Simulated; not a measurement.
# F6TiAg, r2SCAN: a self-consistent calculation at fixed positions

Program: an electronic-structure code (development build), plane waves with its own PAW datasets. The cell is strained, with displaced atoms. It was generated, and needn't be a real material.

## Input

Lengths are in Å, energies in eV and positions fractional. Keys for the starting density, mixing and convergence are left out.

```yaml
crystal:
  lattice:
    - [5.095233, -0.052187, -0.005285]
    - [-2.475244, 4.515284, 0.01623]
    - [-0.098824, -2.95051, 4.781936]
  atoms:
    - { symbol: F, position: [0.536828, 0.419201, 0.731627] }
    - { symbol: F, position: [0.374974, 0.509556, 0.278486] }
    - { symbol: Ti, position: [0.522126, 0.989926, 0.495798], spin: 1.0 }
    - { symbol: F, position: [0.299071, 0.894303, 0.759623] }
    - { symbol: F, position: [0.725795, 0.098725, 0.27218] }
    - { symbol: F, position: [0.86944, 0.127209, 0.68964] }
    - { symbol: F, position: [0.140873, 0.876697, 0.281549] }
    - { symbol: Ag, position: [0.021617, 0.013025, 0.001358] }
kpoints:
  mp_grid: { grid: [4, 5, 4], shift: [0.0, 0.5, 0.0] }
magnetization:
  spin_polarized: true
scf:
  occupations: { method: fermi_dirac }
hamiltonian:
  pseudopotentials: { kind: paw }
  xc: r2scan
basis:
  ecutwfc: 500
```

## Result

- Free energy: -14970.5264 eV per cell, -1871.3158 eV per atom (its zero depends on the PAW datasets)
- Energy extrapolated to zero smearing: -14970.4861 eV per cell
- Valence electrons: 73
- k-points at the start of the run: 42
- Spin: collinear
- Total spin moment of the cell: about 1.0 μB

Electrons near each atom are the smooth valence density's integral over a sphere (radii in Å: F 0.96, Ti 1.40, Ag 1.40). The spheres may overlap, only waves up to 11 Å⁻¹ are summed, and the values aren't ionic charges. The spin moments are the program's own, from other spheres that don't overlap.

| Atom | Electrons | Spin moment, μB |
|---|---|---|
| F 1 | 6.69 | 0.07 |
| F 2 | 6.77 | 0.08 |
| Ti 3 | 12.76 | 0.00 |
| F 4 | 6.73 | 0.11 |
| F 5 | 6.79 | 0.04 |
| F 6 | 6.81 | 0.01 |
| F 7 | 6.74 | 0.04 |
| Ag 8 | 17.86 | 0.58 |

Long-wave Fourier components of the smooth valence density, as the integral over the cell of the density times exp(-iG·r), in electrons:

| h k l | d, Å | Re | Im |
|---|---|---|---|
| 0 0 1 | 4.791 | 0.47 | -0.58 |
| 0 1 -1 | 4.271 | 0.68 | 0.20 |
| 1 -1 0 | 4.244 | 4.87 | 2.25 |
| 1 0 0 | 4.239 | 1.11 | -3.94 |
| 0 1 0 | 3.828 | 29.4 | -3.09 |
| 1 0 -1 | 3.786 | 24.0 | -1.87 |
| 1 -1 1 | 3.738 | 26.0 | -4.53 |
| 1 -1 -1 | 2.810 | 13.8 | -3.94 |
| 0 1 -2 | 2.789 | 17.8 | 0.66 |
| 1 0 1 | 2.788 | 15.3 | -5.77 |
| 1 1 -1 | 2.587 | 2.58 | -4.96 |
| 1 -2 1 | 2.574 | 6.17 | -0.18 |
| 2 -1 0 | 2.547 | 1.87 | -3.79 |
| 0 1 1 | 2.434 | 7.15 | 0.14 |

This state isn't known to be the ground state.
